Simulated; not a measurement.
# Te4K4Fe2, a composed functional +U: a self-consistent calculation at fixed positions

Program: an electronic-structure code (development build), plane waves with its own PAW datasets. The cell is a known structure type with other elements put in, then strained and with its atoms displaced. It was generated, and needn't be a real material.

## Input

Lengths are in Å, energies in eV and positions fractional. Keys for the starting density, mixing and convergence are left out.

```yaml
crystal:
  lattice:
    - [-0.120108, 0.063445, 6.94205]
    - [7.537273, -0.394927, -0.130681]
    - [3.456234, 6.984512, -3.471263]
  atoms:
    - { symbol: Te, position: [0.934876, 0.323549, 0.789375] }
    - { symbol: Te, position: [0.097379, 0.702896, 0.21731] }
    - { symbol: Te, position: [0.596952, 0.065387, 0.202634] }
    - { symbol: Te, position: [0.381025, 0.916574, 0.776319] }
    - { symbol: K, position: [0.116193, 0.165868, 0.303202] }
    - { symbol: K, position: [0.8397, 0.81909, 0.685043] }
    - { symbol: K, position: [0.404259, 0.443063, 0.706493] }
    - { symbol: K, position: [0.649441, 0.525713, 0.281503] }
    - { symbol: Fe, position: [0.258837, 0.997591, 0.994896] }
    - { symbol: Fe, position: [0.741594, 0.998669, 0.015055] }
kpoints:
  mp_grid: { grid: [3, 3, 3], shift: [0.0, 0.0, 0.5] }
magnetization:
  spin_polarized: false
scf:
  occupations: { method: fermi_dirac }
  lower_state_search: "off"
hamiltonian:
  pseudopotentials: { kind: paw }
  xc: { exchange: { slater: 0.19, rpw86: 0.81 }, correlation: lda }
  hubbard:
    projectors: all-electron-ortho-atomic
    sites: [{ species: Fe, l: d, u_eff: 4.28 }]
basis:
  ecutwfc: 420
```

## Result

- Free energy: -43430.4925 eV per cell, -4343.0492 eV per atom (its zero depends on the PAW datasets)
- Energy extrapolated to zero smearing: -43430.4896 eV per cell
- Valence electrons: 132
- k-points at the start of the run: 14
- Spin: not polarised

Electrons near each atom are the smooth valence density's integral over a sphere (radii in Å: Te 1.40, K 1.40, Fe 1.40). The spheres may overlap, only waves up to 11 Å⁻¹ are summed, and the values aren't ionic charges.

| Atom | Electrons |
|---|---|
| Te 1 | 14.14 |
| Te 2 | 14.15 |
| Te 3 | 14.33 |
| Te 4 | 14.22 |
| K 5 | 7.83 |
| K 6 | 7.83 |
| K 7 | 7.82 |
| K 8 | 7.82 |
| Fe 9 | 15.33 |
| Fe 10 | 15.30 |

Eigenvalues of the Hubbard occupation matrices (for one spin):

- Fe 9 3d: 0.14 0.30 0.97 0.99 0.99
- Fe 10 3d: 0.11 0.32 0.97 0.99 0.99

Long-wave Fourier components of the smooth valence density, as its integral over the cell times exp(-iG·r), in electrons:

| h k l | d, Å | Re | Im |
|---|---|---|---|
| 0 0 1 | 7.184 | 33.6 | -0.93 |
| 0 1 0 | 6.952 | 36.9 | 1.55 |
| 0 1 1 | 6.386 | 37.9 | -4.18 |
| 1 0 0 | 6.286 | 0.11 | -0.83 |
| 1 0 -1 | 6.210 | -7.06 | 0.59 |
| 1 -1 -1 | 5.181 | -7.22 | -0.99 |
| 1 1 0 | 5.012 | -6.75 | -3.42 |
| 1 -1 0 | 4.378 | -21.2 | -1.78 |
| 0 1 -1 | 4.240 | 26.0 | 2.51 |
| 1 1 -1 | 4.227 | -27.2 | 3.08 |
| 1 -1 -2 | 4.046 | 17.5 | 2.19 |
| 1 1 1 | 4.003 | 20.6 | -2.83 |
| 1 0 1 | 3.970 | 2.58 | -1.28 |
| 1 0 -2 | 3.913 | -8.94 | -3.75 |

This state isn't known to be the ground state.
